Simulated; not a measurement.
# Na2Co2F6, PBE: a self-consistent calculation at fixed positions

Program: an electronic-structure code (development build), plane waves with its own PAW datasets. The cell is a known structure type with other elements put in, at an estimated volume. It was generated, and needn't be a real material.

## Input

Lengths are in Å, energies in eV and positions fractional. Keys for the starting density, mixing and convergence are left out.

```yaml
crystal:
  lattice:
    - [-2.68797786, 2.68797786, 3.60182786]
    - [2.68797786, -2.68797786, 3.60182786]
    - [2.68797786, 2.68797786, -3.60182786]
  atoms:
    - { symbol: Na, position: [0.25, 0.25, 0.0], spin: 0.0 }
    - { symbol: Na, position: [0.75, 0.75, 0.0], spin: 0.0 }
    - { symbol: Co, position: [0.5, 0.0, 0.5], spin: 3.0 }
    - { symbol: Co, position: [0.0, 0.5, 0.5], spin: 3.0 }
    - { symbol: F, position: [0.75, 0.25, 0.5], spin: 0.0 }
    - { symbol: F, position: [0.25, 0.75, 0.5], spin: 0.0 }
    - { symbol: F, position: [0.723, 0.223, 0.946], spin: 0.0 }
    - { symbol: F, position: [0.223, 0.277, 0.5], spin: 0.0 }
    - { symbol: F, position: [0.277, 0.777, 0.054], spin: 0.0 }
    - { symbol: F, position: [0.777, 0.723, 0.5], spin: 0.0 }
kpoints:
  mp_grid: { grid: [4, 4, 5], shift: [0.0, 0.0, 0.5] }
magnetization:
  spin_polarized: true
  magnetic_field: 11.77
scf:
  occupations: { method: fermi_dirac }
hamiltonian:
  pseudopotentials: { kind: paw }
  xc: pbe
basis:
  ecutwfc: 420
```

## Result

- Free energy: -18075.8714 eV per cell, -1807.5871 eV per atom (its zero depends on the PAW datasets)
- Energy extrapolated to zero smearing: -18075.8193 eV per cell
- Valence electrons: 94
- k-points at the start of the run: 27
- Spin: collinear
- Total spin moment of the cell: about 2.5 μB

Electrons near each atom are the smooth valence density's integral over a sphere (radii in Å: Na 1.40, Co 1.39, F 0.96). The spheres may overlap, only waves up to 11 Å⁻¹ are summed, and the values aren't ionic charges. The spin moments are the program's own, from other spheres that don't overlap.

| Atom | Electrons | Spin moment, μB |
|---|---|---|
| Na 1 | 8.22 | 0.00 |
| Na 2 | 8.22 | 0.00 |
| Co 3 | 18.86 | 1.02 |
| Co 4 | 18.86 | 1.02 |
| F 5 | 6.84 | 0.01 |
| F 6 | 6.84 | 0.01 |
| F 7 | 6.84 | 0.02 |
| F 8 | 6.84 | 0.02 |
| F 9 | 6.84 | 0.02 |
| F 10 | 6.84 | 0.02 |

Long-wave Fourier components of the smooth valence density, as its integral over the cell times exp(-iG·r), in electrons:

| h k l | d, Å | Re | Im |
|---|---|---|---|
| 1 -1 0 | 3.801 | -26.0 | 0.00 |
| 0 0 1 | 3.801 | -26.0 | 0.00 |
| 1 1 -1 | 3.602 | 24.8 | 0.00 |
| 1 -1 -1 | 2.688 | 27.2 | 0.00 |
| 1 -1 1 | 2.688 | 27.2 | 0.00 |
| 0 2 -1 | 2.615 | -26.3 | 0.00 |
| 1 1 0 | 2.615 | -26.3 | 0.00 |
| 1 1 -2 | 2.615 | -26.3 | 0.00 |
| 2 0 -1 | 2.615 | -26.3 | 0.00 |
| 0 1 1 | 2.280 | 5.94 | 0.00 |
| 1 -2 0 | 2.280 | -5.94 | 0.00 |
| 2 -1 -1 | 2.280 | -5.94 | 0.00 |
| 1 -2 1 | 2.280 | 5.94 | 0.00 |
| 2 -1 0 | 2.280 | 5.94 | 0.00 |

This state isn't known to be the ground state.
